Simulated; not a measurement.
# Sn2Lu2Ag2Be, a composed functional: a self-consistent calculation at fixed positions

Program: an electronic-structure code (development build), plane waves with its own PAW datasets. The cell is a crystal's, with a point defect. It was generated, and needn't be a real material.

## Input

Lengths are in Å, energies in eV and positions fractional. Keys for the starting density, mixing and convergence are left out.

```yaml
crystal:
  lattice:
    - [4.777177, -0.008497, -0.064465]
    - [-2.395947, 4.243798, 0.073391]
    - [-0.100585, 0.074154, 7.407232]
  atoms:
    - { symbol: Sn, position: [0.345518, 0.653744, 0.30452] }
    - { symbol: Sn, position: [0.619349, 0.318386, 0.7904] }
    - { symbol: Lu, position: [0.03817, 0.997203, 0.999296] }
    - { symbol: Lu, position: [0.002817, 0.019778, 0.487527] }
    - { symbol: Ag, position: [0.365831, 0.65021, 0.671361] }
    - { symbol: Ag, position: [0.702937, 0.391898, 0.200673] }
    - { symbol: Be, position: [0.533258, 0.330297, 0.484639] }
kpoints:
  mp_grid: { grid: [3, 3, 1], shift: [0, 0, 0] }
magnetization:
  spin_polarized: false
scf:
  occupations: { method: cold, width: 0.1928 }
hamiltonian:
  pseudopotentials: { kind: paw }
  xc: { preset: r2scan0, exx: 0.089 }
basis:
  ecutwfc: 500
```

## Result

The hybrid ran on the mesh above. Its free energy and density were then corrected to a 4×4×3 mesh, by adding the change that an r2SCAN run showed between the two meshes.

- Free energy: -56861.4444 eV per cell, -8123.0635 eV per atom (its zero depends on the PAW datasets)
- Valence electrons: 118
- k-points at the start of the run: 5
- Spin: not polarised

Electrons near each atom are the smooth valence density's integral over a sphere (radii in Å: Sn 1.40, Lu 1.40, Ag 1.40, Be 1.31). The spheres may overlap, only waves up to 11 Å⁻¹ are summed, and the values aren't ionic charges.

| Atom | Electrons |
|---|---|
| Sn 1 | 12.42 |
| Sn 2 | 12.47 |
| Lu 3 | 22.72 |
| Lu 4 | 22.99 |
| Ag 5 | 18.23 |
| Ag 6 | 18.25 |
| Be 7 | 2.35 |

Long-wave Fourier components of the smooth valence density, as its integral over the cell times exp(-iG·r), in electrons:

| h k l | d, Å | Re | Im |
|---|---|---|---|
| 0 0 1 | 7.404 | -5.68 | -2.80 |
| 0 1 0 | 4.239 | 8.46 | -1.31 |
| 1 -1 0 | 4.167 | 23.7 | -3.45 |
| 1 0 0 | 4.155 | 10.4 | -3.20 |
| 0 1 1 | 3.710 | -1.24 | -6.46 |
| 0 0 2 | 3.702 | 3.28 | -6.25 |
| 1 -1 -1 | 3.684 | 7.07 | -23.3 |
| 0 1 -1 | 3.648 | 5.19 | -12.6 |
| 1 0 -1 | 3.645 | -5.13 | 16.6 |
| 1 0 1 | 3.603 | 12.3 | 1.74 |
| 1 -1 1 | 3.581 | -8.25 | -20.5 |
| 0 1 2 | 2.816 | 53.7 | 9.51 |
| 1 -1 -2 | 2.814 | 39.4 | -4.05 |
| 1 0 -2 | 2.784 | 46.1 | -14.0 |

This state isn't known to be the ground state.
